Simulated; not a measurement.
# TbAs, PBE: a self-consistent calculation at fixed positions

Program: an electronic-structure code (development build), plane waves with its own PAW datasets. The cell is strained, with displaced atoms. It was generated, and needn't be a real material.

## Input

Lengths are in Å, energies in eV and positions fractional. Keys for the starting density, mixing and convergence are left out.

```yaml
crystal:
  lattice:
    - [0.030146, 2.91021, 2.823691]
    - [3.053045, -0.133792, 2.98763]
    - [2.923545, 2.944648, -0.004292]
  atoms:
    - { symbol: Tb, position: [0.001876, 0.027118, 0.115482] }
    - { symbol: As, position: [0.553268, 0.512803, 0.45678] }
kpoints:
  mp_grid: { grid: [5, 5, 5], shift: [0.0, 0.5, 0.0] }
magnetization:
  spin_polarized: false
scf:
  occupations: { method: fermi_dirac }
  lower_state_search: "off"
hamiltonian:
  pseudopotentials: { kind: paw }
  xc: pbe
basis:
  ecutwfc: 420
```

## Result

- Free energy: -14796.7728 eV per cell, -7398.3864 eV per atom (its zero depends on the PAW datasets)
- Energy extrapolated to zero smearing: -14796.3749 eV per cell
- Valence electrons: 34
- k-points at the start of the run: 63
- Spin: not polarised

Electrons near each atom are the smooth valence density's integral over a sphere (radii in Å: Tb 1.40, As 1.40). The spheres may overlap, only waves up to 11 Å⁻¹ are summed, and the values aren't ionic charges.

| Atom | Electrons |
|---|---|
| Tb 1 | 16.95 |
| As 2 | 14.27 |

Long-wave Fourier components of the smooth valence density, as its integral over the cell times exp(-iG·r), in electrons:

| h k l | d, Å | Re | Im |
|---|---|---|---|
| 0 1 0 | 3.580 | 1.69 | -1.33 |
| 0 0 1 | 3.378 | -1.06 | -11.4 |
| 1 1 1 | 3.373 | -3.03 | -8.43 |
| 1 0 0 | 3.323 | 2.32 | 3.42 |
| 1 0 1 | 2.990 | 18.7 | -8.41 |
| 0 1 1 | 2.969 | 17.0 | -7.03 |
| 1 1 0 | 2.901 | 20.2 | -6.04 |
| 0 1 -1 | 2.143 | 14.3 | 1.82 |
| 1 -1 0 | 2.140 | 15.6 | -0.59 |
| 1 2 1 | 2.132 | 11.3 | -9.04 |
| 1 1 2 | 2.075 | 6.81 | -7.13 |
| 2 1 1 | 2.026 | 11.2 | -9.58 |
| 1 0 -1 | 2.022 | 11.8 | 1.03 |
| 1 -1 1 | 1.851 | -0.62 | -3.80 |

This state isn't known to be the ground state.
